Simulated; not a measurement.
# CdF4C2H4Cl2, r2SCAN: a self-consistent calculation at fixed positions

Program: an electronic-structure code (development build), plane waves with its own PAW datasets. The cell is a stack of two films. It was generated, and needn't be a real material.

## Input

Lengths are in Å, energies in eV and positions fractional. Keys for the starting density, mixing and convergence are left out.

```yaml
crystal:
  lattice:
    - [4.003974, 0.019174, -0.034886]
    - [0.02508, 5.223111, 0.019863]
    - [-0.077434, 0.033706, 8.935302]
  atoms:
    - { symbol: Cd, position: [0.78898, 0.412815, 0.106518] }
    - { symbol: F, position: [0.287801, 0.660698, 0.106783] }
    - { symbol: F, position: [0.290944, 0.16212, 0.105046] }
    - { symbol: C, position: [0.742838, 0.132596, 0.750258] }
    - { symbol: C, position: [0.24508, 0.588974, 0.468268] }
    - { symbol: H, position: [0.495317, 0.089631, 0.719031] }
    - { symbol: H, position: [0.997226, 0.629126, 0.498314] }
    - { symbol: H, position: [0.782885, 0.322142, 0.802586] }
    - { symbol: H, position: [0.276865, 0.399713, 0.41262] }
    - { symbol: Cl, position: [0.877384, 0.873655, 0.875509] }
    - { symbol: Cl, position: [0.380961, 0.843467, 0.340721] }
    - { symbol: F, position: [0.927071, 0.12292, 0.616416] }
    - { symbol: F, position: [0.428724, 0.60722, 0.59899] }
kpoints:
  mp_grid: { grid: [5, 4, 2], shift: [0.5, 0.0, 0.5] }
magnetization:
  spin_polarized: false
scf:
  occupations: { method: cold, width: 0.0676 }
  lower_state_search: "off"
hamiltonian:
  pseudopotentials: { kind: paw }
  xc: r2scan
basis:
  ecutwfc: 500
```

## Result

- Free energy: -14240.2145 eV per cell, -1095.4011 eV per atom (its zero depends on the PAW datasets)
- Energy extrapolated to zero smearing: -14240.2145 eV per cell
- Valence electrons: 74
- k-points at the start of the run: 20
- Spin: not polarised

Electrons near each atom are the smooth valence density's integral over a sphere (radii in Å: Cd 1.40, F 0.96, C 1.06, H 0.66, Cl 1.28). The spheres may overlap, only waves up to 11 Å⁻¹ are summed, and the values aren't ionic charges.

| Atom | Electrons |
|---|---|
| Cd 1 | 18.29 |
| F 2 | 6.66 |
| F 3 | 6.64 |
| C 4 | 4.55 |
| C 5 | 4.68 |
| H 6 | 0.93 |
| H 7 | 0.94 |
| H 8 | 0.86 |
| H 9 | 0.85 |
| Cl 10 | 6.30 |
| Cl 11 | 6.30 |
| F 12 | 6.80 |
| F 13 | 6.85 |

Long-wave Fourier components of the smooth valence density, as its integral over the cell times exp(-iG·r), in electrons:

| h k l | d, Å | Re | Im |
|---|---|---|---|
| 0 0 1 | 8.934 | 10.9 | -8.29 |
| 0 1 0 | 5.223 | -9.34 | -2.40 |
| 0 1 1 | 4.524 | -6.07 | 3.88 |
| 0 1 -1 | 4.494 | -5.70 | -20.3 |
| 0 0 2 | 4.467 | 7.04 | -28.5 |
| 1 0 0 | 4.003 | 0.54 | 2.93 |
| 1 0 -1 | 3.677 | 11.6 | 5.19 |
| 1 0 1 | 3.630 | -3.08 | 13.4 |
| 0 1 2 | 3.408 | -23.1 | 17.1 |
| 0 1 -2 | 3.382 | 4.69 | -13.9 |
| 1 1 0 | 3.192 | 17.4 | -11.3 |
| 1 -1 0 | 3.163 | -9.71 | 4.13 |
| 1 1 -1 | 3.015 | 6.83 | -11.4 |
| 1 0 -2 | 3.007 | -1.73 | -3.69 |

This state isn't known to be the ground state.
